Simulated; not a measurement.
# In4Tm2Te8, a composed functional: a self-consistent calculation at fixed positions

Program: an electronic-structure code (development build), plane waves with its own PAW datasets. The cell is a slab in vacuum. It was generated, and needn't be a real material.

## Input

Lengths are in Å, energies in eV and positions fractional. Keys for the starting density, mixing and convergence are left out.

```yaml
crystal:
  lattice:
    - [6.119465, 0.0, 0.0]
    - [-0.439635, 11.338239, 0.0]
    - [0.0, 0.0, 21.31196224]
  atoms:
    - { symbol: In, position: [0.61065, 0.00457, 0.46934733] }
    - { symbol: In, position: [0.788489, 0.011926, 0.59689913] }
    - { symbol: In, position: [0.827708, 0.498811, 0.59419999] }
    - { symbol: In, position: [0.588594, 0.498262, 0.45885104] }
    - { symbol: Tm, position: [0.226042, 0.757918, 0.52631142] }
    - { symbol: Tm, position: [0.172021, 0.25381, 0.52749705] }
    - { symbol: Te, position: [0.410016, 0.012708, 0.56837064] }
    - { symbol: Te, position: [0.982645, 0.007166, 0.47505869] }
    - { symbol: Te, position: [0.181896, 0.515122, 0.60116296] }
    - { symbol: Te, position: [0.177616, 0.492155, 0.44110363] }
    - { symbol: Te, position: [0.689686, 0.660075, 0.53071192] }
    - { symbol: Te, position: [0.418886, 0.852571, 0.39883704] }
    - { symbol: Te, position: [0.673279, 0.328272, 0.51977935] }
    - { symbol: Te, position: [0.427216, 0.181799, 0.39906865] }
kpoints:
  mp_grid: { grid: [3, 2, 1], shift: [0.0, 0.5, 0.0] }
magnetization:
  spin_polarized: false
scf:
  occupations: { method: cold, width: 0.0224 }
  lower_state_search: "off"
hamiltonian:
  pseudopotentials: { kind: paw }
  xc: { exchange: b88, correlation: none }
efield:
  axis: 3
  dipole_correction: true
basis:
  ecutwfc: 420
```

## Result

- Free energy: -103239.6204 eV per cell, -7374.2586 eV per atom (its zero depends on the PAW datasets)
- Energy extrapolated to zero smearing: -103239.6206 eV per cell
- Valence electrons: 226
- k-points at the start of the run: 3
- Spin: not polarised

Electrons near each atom are the smooth valence density's integral over a sphere (radii in Å: In 1.40, Tm 1.40, Te 1.40). The spheres may overlap, only waves up to 11 Å⁻¹ are summed, and the values aren't ionic charges.

| Atom | Electrons |
|---|---|
| In 1 | 12.17 |
| In 2 | 11.65 |
| In 3 | 12.13 |
| In 4 | 11.88 |
| Tm 5 | 20.80 |
| Tm 6 | 20.80 |
| Te 7 | 14.51 |
| Te 8 | 14.43 |
| Te 9 | 14.51 |
| Te 10 | 14.19 |
| Te 11 | 14.47 |
| Te 12 | 14.15 |
| Te 13 | 14.42 |
| Te 14 | 14.05 |

Long-wave Fourier components of the smooth valence density, as its integral over the cell times exp(-iG·r), in electrons:

| h k l | d, Å | Re | Im |
|---|---|---|---|
| 0 0 1 | 21.312 | -205 | 10.3 |
| 0 1 0 | 11.338 | 0.72 | -5.00 |
| 0 0 2 | 10.656 | 150 | -18.2 |
| 0 1 1 | 10.010 | -2.25 | -5.49 |
| 0 1 -1 | 10.010 | 1.47 | 14.8 |
| 0 1 2 | 7.765 | 2.72 | 11.0 |
| 0 1 -2 | 7.765 | -3.47 | -18.4 |
| 0 0 3 | 7.104 | -83.5 | 22.3 |
| 1 0 0 | 6.115 | -19.4 | -23.6 |
| 0 1 3 | 6.020 | -2.37 | -8.91 |
| 0 1 -3 | 6.020 | 4.43 | 14.2 |
| 1 0 1 | 5.878 | 8.49 | 38.1 |
| 1 0 -1 | 5.878 | 23.5 | 3.36 |
| 0 2 0 | 5.669 | 30.8 | -1.69 |

This state isn't known to be the ground state.
